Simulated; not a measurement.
# Hg5Si2O7, r2SCAN: a self-consistent calculation at fixed positions

Program: an electronic-structure code (development build), plane waves with its own PAW datasets. The cell is a crystal's, with a point defect. It was generated, and needn't be a real material.

## Input

Lengths are in Å, energies in eV and positions fractional. Keys for the starting density, mixing and convergence are left out.

```yaml
crystal:
  lattice:
    - [5.753357, 3.65525, 0.084362]
    - [5.933787, -3.931488, 0.01468]
    - [2.158376, -0.102632, -5.462061]
  atoms:
    - { symbol: Hg, position: [0.13101, 0.120587, 0.934497] }
    - { symbol: Hg, position: [0.890312, 0.880434, 0.061755] }
    - { symbol: Hg, position: [0.3447, 0.881712, 0.43265] }
    - { symbol: Hg, position: [0.129729, 0.636563, 0.550086] }
    - { symbol: Hg, position: [0.877207, 0.370616, 0.43184] }
    - { symbol: Si, position: [0.643459, 0.659379, 0.881841] }
    - { symbol: Si, position: [0.369378, 0.336566, 0.112034] }
    - { symbol: O, position: [0.294547, 0.2943, 0.885242] }
    - { symbol: O, position: [0.708706, 0.697092, 0.092127] }
    - { symbol: O, position: [0.471329, 0.142073, 0.293713] }
    - { symbol: O, position: [0.860435, 0.531117, 0.707164] }
    - { symbol: O, position: [0.505466, 0.873745, 0.726865] }
    - { symbol: O, position: [0.147057, 0.468961, 0.268648] }
    - { symbol: O, position: [0.49062, 0.514214, 0.013954] }
kpoints:
  mp_grid: { grid: [3, 3, 4], shift: [0.5, 0.5, 0.0] }
magnetization:
  spin_polarized: false
scf:
  occupations: { method: fermi_dirac }
  lower_state_search: "off"
hamiltonian:
  pseudopotentials: { kind: paw }
  xc: r2scan
total_charge: 1
basis:
  ecutwfc: 500
```

## Result

- Free energy: -74403.3532 eV per cell, -5314.5252 eV per atom (its zero depends on the PAW datasets)
- Energy extrapolated to zero smearing: -74403.2865 eV per cell
- Valence electrons: 149
- k-points at the start of the run: 19
- Spin: not polarised

Electrons near each atom are the smooth valence density's integral over a sphere (radii in Å: Hg 1.40, Si 1.40, O 0.95). The spheres may overlap, only waves up to 11 Å⁻¹ are summed, and the values aren't ionic charges.

| Atom | Electrons |
|---|---|
| Hg 1 | 18.74 |
| Hg 2 | 18.52 |
| Hg 3 | 18.53 |
| Hg 4 | 18.57 |
| Hg 5 | 18.38 |
| Si 6 | 7.71 |
| Si 7 | 7.48 |
| O 8 | 5.82 |
| O 9 | 5.85 |
| O 10 | 5.86 |
| O 11 | 5.81 |
| O 12 | 5.76 |
| O 13 | 5.82 |
| O 14 | 5.96 |

Long-wave Fourier components of the smooth valence density, as its integral over the cell times exp(-iG·r), in electrons:

| h k l | d, Å | Re | Im |
|---|---|---|---|
| 0 1 0 | 6.335 | -0.40 | 12.5 |
| 1 0 0 | 6.117 | 23.6 | -18.1 |
| 0 0 1 | 5.479 | -1.98 | -8.19 |
| 1 1 0 | 5.450 | -15.4 | -17.1 |
| 1 1 1 | 4.826 | 5.91 | 11.0 |
| 0 1 1 | 4.699 | 20.1 | -12.0 |
| 1 0 1 | 4.521 | 6.22 | 13.7 |
| 1 -1 0 | 3.790 | -6.63 | -5.69 |
| 1 0 -1 | 3.749 | -5.46 | 8.65 |
| 0 1 -1 | 3.749 | 20.9 | -6.72 |
| 1 2 1 | 3.394 | 7.12 | 3.46 |
| 1 2 0 | 3.325 | -14.1 | -4.71 |
| 1 1 -1 | 3.315 | -6.84 | 13.3 |
| 2 1 1 | 3.261 | -19.0 | 1.70 |

This state isn't known to be the ground state.
